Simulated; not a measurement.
# O8Al4Ca2, PBE: a self-consistent calculation at fixed positions

Program: an electronic-structure code (development build), plane waves with its own PAW datasets. The cell is a slab in vacuum. It was generated, and needn't be a real material.

## Input

Lengths are in Å, energies in eV and positions fractional. Keys for the starting density, mixing and convergence are left out.

```yaml
crystal:
  lattice:
    - [5.532293, 0.0, 0.0]
    - [-1.676875, -6.756926, 0.0]
    - [0.0, 0.0, 18.67751059]
  atoms:
    - { symbol: O, position: [0.648342, 0.069673, 0.44746439] }
    - { symbol: O, position: [0.325656, 0.911556, 0.54273018] }
    - { symbol: O, position: [0.14015, 0.077612, 0.44641786] }
    - { symbol: O, position: [0.842788, 0.896003, 0.54995185] }
    - { symbol: Al, position: [0.340999, 0.889002, 0.44381464] }
    - { symbol: Al, position: [0.647269, 0.113531, 0.5523131] }
    - { symbol: Ca, position: [0.720556, 0.423415, 0.45174612] }
    - { symbol: Ca, position: [0.273234, 0.555866, 0.55618536] }
    - { symbol: O, position: [0.556374, 0.679906, 0.44566321] }
    - { symbol: O, position: [0.471168, 0.306715, 0.54588247] }
    - { symbol: O, position: [0.048617, 0.697774, 0.44558114] }
    - { symbol: O, position: [0.926597, 0.285696, 0.54887571] }
    - { symbol: Al, position: [0.831299, 0.860235, 0.44679942] }
    - { symbol: Al, position: [0.149517, 0.105623, 0.54360243] }
kpoints:
  mp_grid: { grid: [4, 3, 1], shift: [0.0, 0.5, 0.0] }
magnetization:
  spin_polarized: false
scf:
  occupations: { method: fermi_dirac }
hamiltonian:
  pseudopotentials: { kind: paw }
  xc: pbe
basis:
  ecutwfc: 420
efield:
  axis: 3
  dipole_correction: true
```

## Result

- Free energy: -10339.3828 eV per cell, -738.5273 eV per atom (its zero depends on the PAW datasets)
- Energy extrapolated to zero smearing: -10339.3828 eV per cell
- Valence electrons: 80
- k-points at the start of the run: 7
- Spin: not polarised

Electrons near each atom are the smooth valence density's integral over a sphere (radii in Å: O 0.95, Al 1.40, Ca 1.40). The spheres may overlap, only waves up to 11 Å⁻¹ are summed, and the values aren't ionic charges.

| Atom | Electrons |
|---|---|
| O 1 | 5.80 |
| O 2 | 5.83 |
| O 3 | 5.79 |
| O 4 | 5.71 |
| Al 5 | 3.62 |
| Al 6 | 3.71 |
| Ca 7 | 8.65 |
| Ca 8 | 8.44 |
| O 9 | 5.78 |
| O 10 | 5.77 |
| O 11 | 5.78 |
| O 12 | 5.80 |
| Al 13 | 3.86 |
| Al 14 | 3.55 |

Long-wave Fourier components of the smooth valence density, as its integral over the cell times exp(-iG·r), in electrons:

| h k l | d, Å | Re | Im |
|---|---|---|---|
| 0 0 1 | 18.677 | -74.9 | -0.81 |
| 0 0 2 | 9.339 | 60.7 | 1.34 |
| 0 1 0 | 6.757 | 2.83 | 0.36 |
| 0 1 1 | 6.354 | -0.02 | -0.82 |
| 0 1 -1 | 6.354 | -5.34 | 0.45 |
| 0 0 3 | 6.226 | -40.7 | -1.41 |
| 0 1 2 | 5.474 | -2.44 | 0.79 |
| 0 1 -2 | 5.474 | 7.02 | -1.34 |
| 1 0 0 | 5.369 | -2.19 | 1.74 |
| 1 0 1 | 5.160 | 6.29 | -1.54 |
| 1 0 -1 | 5.160 | -2.04 | -1.81 |
| 1 -1 0 | 4.805 | -2.79 | -1.71 |
| 0 0 4 | 4.669 | 18.7 | 0.99 |
| 1 0 2 | 4.655 | -9.64 | 1.26 |

This state isn't known to be the ground state.
